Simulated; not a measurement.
# Co2BaP2, PBE: a self-consistent calculation at fixed positions

Program: an electronic-structure code (development build), plane waves with its own PAW datasets. The cell is a known structure type with other elements put in, then strained and with its atoms displaced. It was generated, and needn't be a real material.

## Input

Lengths are in Å, energies in eV and positions fractional. Keys for the starting density, mixing and convergence are left out.

```yaml
crystal:
  lattice:
    - [-0.002912, 3.684875, 0.072864]
    - [3.856935, -0.002912, 0.058231]
    - [1.832674, 1.722937, -6.255525]
  atoms:
    - { symbol: Co, position: [0.752861, 0.215563, 0.506045] }
    - { symbol: Co, position: [0.229763, 0.733285, 0.494175] }
    - { symbol: Ba, position: [0.039893, 0.982422, 0.993328] }
    - { symbol: P, position: [0.326085, 0.300292, 0.31234] }
    - { symbol: P, position: [0.617196, 0.61446, 0.674731] }
kpoints:
  mp_grid: { grid: [5, 5, 3], shift: [0.0, 0.0, 0.0] }
magnetization:
  spin_polarized: false
scf:
  occupations: { method: fermi_dirac }
  lower_state_search: "off"
hamiltonian:
  pseudopotentials: { kind: paw }
  xc: pbe
basis:
  ecutwfc: 420
```

## Result

- Free energy: -17717.1755 eV per cell, -3543.4351 eV per atom (its zero depends on the PAW datasets)
- Energy extrapolated to zero smearing: -17717.0974 eV per cell
- Valence electrons: 54
- k-points at the start of the run: 38
- Spin: not polarised

Electrons near each atom are the smooth valence density's integral over a sphere (radii in Å: Co 1.39, Ba 1.40, P 1.39). The spheres may overlap, only waves up to 11 Å⁻¹ are summed, and the values aren't ionic charges.

| Atom | Electrons |
|---|---|
| Co 1 | 17.32 |
| Co 2 | 17.36 |
| Ba 3 | 7.42 |
| P 4 | 5.00 |
| P 5 | 5.18 |

Long-wave Fourier components of the smooth valence density, as its integral over the cell times exp(-iG·r), in electrons:

| h k l | d, Å | Re | Im |
|---|---|---|---|
| 0 0 1 | 6.315 | -27.3 | 0.20 |
| 0 1 0 | 3.719 | 3.47 | 0.00 |
| 0 1 1 | 3.657 | 1.52 | -0.20 |
| 1 0 0 | 3.573 | 3.37 | -1.58 |
| 1 0 1 | 3.500 | -0.87 | -1.58 |
| 0 0 2 | 3.158 | 26.8 | 0.05 |
| 0 1 -1 | 2.887 | 3.99 | 0.57 |
| 1 0 -1 | 2.826 | 4.97 | -0.50 |
| 0 1 2 | 2.802 | 5.21 | 1.53 |
| 1 0 2 | 2.721 | 8.85 | 0.45 |
| 1 -1 0 | 2.666 | -18.1 | 1.30 |
| 1 1 1 | 2.660 | -18.0 | -3.97 |
| 1 1 0 | 2.495 | 23.8 | 4.20 |
| 1 -1 -1 | 2.463 | 23.6 | -3.12 |

This state isn't known to be the ground state.
